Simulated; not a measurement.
# SeLu, PBE: a self-consistent calculation at fixed positions

Program: an electronic-structure code (development build), plane waves with its own PAW datasets. The cell matches entry 1538176 of the Crystallography Open Database, at 1.004 times its volume per atom.

## Input

Lengths are in Å, energies in eV and positions fractional. Keys for the starting density, mixing and convergence are left out.

```yaml
crystal:
  lattice:
    - [0.0, 2.791821, 2.791821]
    - [2.791821, 0.0, 2.791821]
    - [2.791821, 2.791821, 0.0]
  atoms:
    - { symbol: Se, position: [0.5, 0.5, 0.5] }
    - { symbol: Lu, position: [0.0, 0.0, 0.0] }
kpoints:
  mp_grid: { grid: [6, 6, 6], shift: [0.0, 0.0, 0.0] }
magnetization:
  spin_polarized: false
scf:
  occupations: { method: fermi_dirac }
  lower_state_search: "off"
hamiltonian:
  pseudopotentials: { kind: paw }
  xc: pbe
basis:
  ecutwfc: 420
```

## Result

- Free energy: -20204.5651 eV per cell, -10102.2826 eV per atom (its zero depends on the PAW datasets)
- Energy extrapolated to zero smearing: -20204.5543 eV per cell
- Valence electrons: 41
- k-points at the start of the run: 16
- Spin: not polarised

Electrons near each atom are the smooth valence density's integral over a sphere (radii in Å: Se 1.40, Lu 1.40). The spheres may overlap, only waves up to 11 Å⁻¹ are summed, and the values aren't ionic charges.

| Atom | Electrons |
|---|---|
| Se 1 | 15.25 |
| Lu 2 | 22.93 |

Long-wave Fourier components of the smooth valence density, as its integral over the cell times exp(-iG·r), in electrons:

| h k l | d, Å | Re | Im |
|---|---|---|---|
| 0 1 0 | 3.224 | 6.47 | 0.00 |
| 1 0 0 | 3.224 | 6.47 | 0.00 |
| 1 1 1 | 3.224 | 6.47 | 0.00 |
| 0 0 1 | 3.224 | 6.47 | 0.00 |
| 0 1 1 | 2.792 | 26.8 | 0.00 |
| 1 0 1 | 2.792 | 26.8 | 0.00 |
| 1 1 0 | 2.792 | 26.8 | 0.00 |
| 1 2 1 | 1.974 | 20.1 | 0.00 |
| 2 1 1 | 1.974 | 20.1 | 0.00 |
| 0 1 -1 | 1.974 | 20.1 | 0.00 |
| 1 0 -1 | 1.974 | 20.1 | 0.00 |
| 1 1 2 | 1.974 | 20.1 | 0.00 |
| 1 -1 0 | 1.974 | 20.1 | 0.00 |
| 0 2 1 | 1.683 | 3.81 | 0.00 |

This state isn't known to be the ground state.
